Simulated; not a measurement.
# Pb2Tl4Zr2S8, r2SCAN: a self-consistent calculation at fixed positions

Program: an electronic-structure code (development build), plane waves with its own PAW datasets. The cell is a known structure type with other elements put in, then strained and with its atoms displaced. It was generated, and needn't be a real material.

## Input

Lengths are in Å, energies in eV and positions fractional. Keys for the starting density, mixing and convergence are left out.

```yaml
crystal:
  lattice:
    - [-0.008573, 7.857166, 0.176322]
    - [8.128023, -3.936631, -0.065476]
    - [2.315992, -0.140374, -6.516706]
  atoms:
    - { symbol: Pb, position: [0.638805, 0.012692, 0.756153] }
    - { symbol: Pb, position: [0.404421, 0.009942, 0.229116] }
    - { symbol: Tl, position: [0.644294, 0.504162, 0.763669] }
    - { symbol: Tl, position: [0.117078, 0.519699, 0.704706] }
    - { symbol: Tl, position: [0.364039, 0.487548, 0.231542] }
    - { symbol: Tl, position: [0.890065, 0.502966, 0.27499] }
    - { symbol: Zr, position: [0.096505, 0.954859, 0.777813] }
    - { symbol: Zr, position: [0.894621, 0.964418, 0.240272] }
    - { symbol: S, position: [0.205998, 0.188784, 0.988046] }
    - { symbol: S, position: [0.00315, 0.801207, 0.54588] }
    - { symbol: S, position: [0.783325, 0.786541, 0.98788] }
    - { symbol: S, position: [0.033252, 0.180646, 0.498209] }
    - { symbol: S, position: [0.463562, 0.231508, 0.533288] }
    - { symbol: S, position: [0.243306, 0.769095, 0.980965] }
    - { symbol: S, position: [0.597691, 0.816687, 0.448849] }
    - { symbol: S, position: [0.796785, 0.262646, 0.001223] }
kpoints:
  mp_grid: { grid: [3, 3, 3], shift: [0.5, 0.0, 0.0] }
magnetization:
  spin_polarized: false
scf:
  occupations: { method: fermi_dirac }
  lower_state_search: "off"
hamiltonian:
  pseudopotentials: { kind: paw }
  xc: r2scan
basis:
  ecutwfc: 500
```

## Result

- Free energy: -85326.8348 eV per cell, -5332.9272 eV per atom (its zero depends on the PAW datasets)
- Energy extrapolated to zero smearing: -85326.8335 eV per cell
- Valence electrons: 152
- k-points at the start of the run: 14
- Spin: not polarised

Electrons near each atom are the smooth valence density's integral over a sphere (radii in Å: Pb 1.40, Tl 1.40, Zr 1.40, S 1.32). The spheres may overlap, only waves up to 11 Å⁻¹ are summed, and the values aren't ionic charges.

| Atom | Electrons |
|---|---|
| Pb 1 | 11.84 |
| Pb 2 | 11.83 |
| Tl 3 | 11.19 |
| Tl 4 | 11.18 |
| Tl 5 | 11.18 |
| Tl 6 | 11.16 |
| Zr 7 | 10.06 |
| Zr 8 | 9.89 |
| S 9 | 5.33 |
| S 10 | 5.53 |
| S 11 | 5.44 |
| S 12 | 5.32 |
| S 13 | 5.22 |
| S 14 | 5.35 |
| S 15 | 5.39 |
| S 16 | 5.21 |

Long-wave Fourier components of the smooth valence density, as its integral over the cell times exp(-iG·r), in electrons:

| h k l | d, Å | Re | Im |
|---|---|---|---|
| 0 1 0 | 7.662 | 9.02 | 4.33 |
| 1 0 0 | 7.024 | 6.40 | 3.33 |
| 1 -1 0 | 6.952 | 1.44 | -5.10 |
| 0 0 1 | 6.518 | 2.13 | 1.92 |
| 0 1 1 | 6.057 | 1.63 | 1.09 |
| 1 -1 -1 | 5.280 | -3.33 | 0.92 |
| 1 0 1 | 5.073 | -6.38 | 2.74 |
| 1 0 -1 | 4.529 | 3.20 | -4.38 |
| 1 -1 1 | 4.361 | 2.24 | -3.51 |
| 0 1 -1 | 4.308 | 4.99 | 0.28 |
| 1 1 0 | 4.306 | -5.32 | 6.90 |
| 1 -2 0 | 4.257 | 2.19 | -1.29 |
| 1 -2 -1 | 4.187 | -0.43 | -0.14 |
| 1 1 1 | 4.110 | 3.03 | 2.25 |

This state isn't known to be the ground state.
